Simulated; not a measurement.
# Cd, r2SCAN: a self-consistent calculation at fixed positions

Program: an electronic-structure code (development build), plane waves with its own PAW datasets. The system is an isolated atom, molecule or cluster in a periodic box.

## Input

Lengths are in Å, energies in eV and positions fractional. Keys for the starting density, mixing and convergence are left out.

```yaml
crystal:
  lattice:
    - [9.037676, 0.0, 0.0]
    - [0.0, 11.566581, 0.0]
    - [0.0, 0.0, 11.466205]
  atoms:
    - { symbol: Cd, position: [0.807543, 0.124621, 0.481285] }
kpoints:
  mp_grid: { grid: [1, 1, 1], shift: [0.0, 0.0, 0.0] }
magnetization:
  spin_polarized: false
scf:
  occupations: { method: gaussian, width: 0.0372 }
  lower_state_search: "off"
hamiltonian:
  pseudopotentials: { kind: paw }
  xc: r2scan
basis:
  ecutwfc: 500
```

## Result

- Free energy: -8267.1132 eV per cell, -8267.1132 eV per atom (its zero depends on the PAW datasets)
- Energy extrapolated to zero smearing: -8267.1132 eV per cell
- Valence electrons: 20
- k-points at the start of the run: 1
- Spin: not polarised

Electrons near each atom are the smooth valence density's integral over a sphere (radii in Å: Cd 1.40). The spheres may overlap, only waves up to 11 Å⁻¹ are summed, and the values aren't ionic charges.

| Atom | Electrons |
|---|---|
| Cd 1 | 18.60 |

Long-wave Fourier components of the smooth valence density, as its integral over the cell times exp(-iG·r), in electrons:

| h k l | d, Å | Re | Im |
|---|---|---|---|
| 0 1 0 | 11.567 | 13.7 | -13.7 |
| 0 0 1 | 11.466 | -19.2 | -2.27 |
| 1 0 0 | 9.038 | 6.72 | 17.8 |
| 0 1 1 | 8.143 | -14.8 | 11.6 |
| 0 1 -1 | 8.143 | -11.7 | 14.7 |
| 1 1 0 | 7.122 | 16.8 | 7.62 |
| 1 -1 0 | 7.122 | -7.54 | 16.8 |
| 1 0 1 | 7.098 | -4.45 | -17.9 |
| 1 0 -1 | 7.098 | -8.49 | -16.3 |
| 1 1 1 | 6.050 | -15.3 | -9.25 |
| 1 1 -1 | 6.050 | -17.0 | -5.43 |
| 1 -1 1 | 6.050 | 9.18 | -15.3 |
| 1 -1 -1 | 6.050 | 5.35 | -17.1 |
| 0 2 0 | 5.783 | 0.08 | -17.7 |

This state isn't known to be the ground state.
